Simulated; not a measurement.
# SnO3Ca, PBE: a self-consistent calculation at fixed positions

Program: an electronic-structure code (development build), plane waves with its own PAW datasets. The cell matches entry 1541988 of the Crystallography Open Database, at 0.982 times its volume per atom.

## Input

Lengths are in Å, energies in eV and positions fractional. Keys for the starting density, mixing and convergence are left out.

```yaml
crystal:
  lattice:
    - [3.776948, 0.0, 0.0]
    - [0.0, 3.776948, 0.0]
    - [0.0, 0.0, 3.776948]
  atoms:
    - { symbol: Sn, position: [0.0, 0.0, 0.0] }
    - { symbol: O, position: [0.0, 0.5, 0.5] }
    - { symbol: O, position: [0.5, 0.0, 0.5] }
    - { symbol: O, position: [0.5, 0.5, 0.0] }
    - { symbol: Ca, position: [0.5, 0.5, 0.5] }
kpoints:
  mp_grid: { grid: [5, 5, 5], shift: [0.5, 0.5, 0.5] }
magnetization:
  spin_polarized: false
scf:
  occupations: { method: fermi_dirac }
  lower_state_search: "off"
hamiltonian:
  pseudopotentials: { kind: paw }
  xc: pbe
basis:
  ecutwfc: 420
```

## Result

- Free energy: -9536.1410 eV per cell, -1907.2282 eV per atom (its zero depends on the PAW datasets)
- Energy extrapolated to zero smearing: -9536.0365 eV per cell
- Valence electrons: 42
- k-points at the start of the run: 10
- Spin: not polarised

Electrons near each atom are the smooth valence density's integral over a sphere (radii in Å: Sn 1.40, O 0.95, Ca 1.40). The spheres may overlap, only waves up to 11 Å⁻¹ are summed, and the values aren't ionic charges.

| Atom | Electrons |
|---|---|
| Sn 1 | 11.89 |
| O 2 | 5.69 |
| O 3 | 5.69 |
| O 4 | 5.69 |
| Ca 5 | 11.03 |

Long-wave Fourier components of the smooth valence density, as the integral over the cell of the density times exp(-iG·r), in electrons:

| h k l | d, Å | Re | Im |
|---|---|---|---|
| 0 0 1 | 3.777 | -2.36 | 0.00 |
| 0 1 0 | 3.777 | -2.36 | 0.00 |
| 1 0 0 | 3.777 | -2.36 | 0.00 |
| 0 1 1 | 2.671 | 8.33 | 0.00 |
| 0 1 -1 | 2.671 | 8.33 | 0.00 |
| 1 0 1 | 2.671 | 8.33 | 0.00 |
| 1 0 -1 | 2.671 | 8.33 | 0.00 |
| 1 1 0 | 2.671 | 8.33 | 0.00 |
| 1 -1 0 | 2.671 | 8.33 | 0.00 |
| 1 1 1 | 2.181 | 11.9 | 0.00 |
| 1 1 -1 | 2.181 | 11.9 | 0.00 |
| 1 -1 1 | 2.181 | 11.9 | 0.00 |
| 1 -1 -1 | 2.181 | 11.9 | 0.00 |
| 0 0 2 | 1.889 | 16.5 | 0.00 |

This state isn't known to be the ground state.
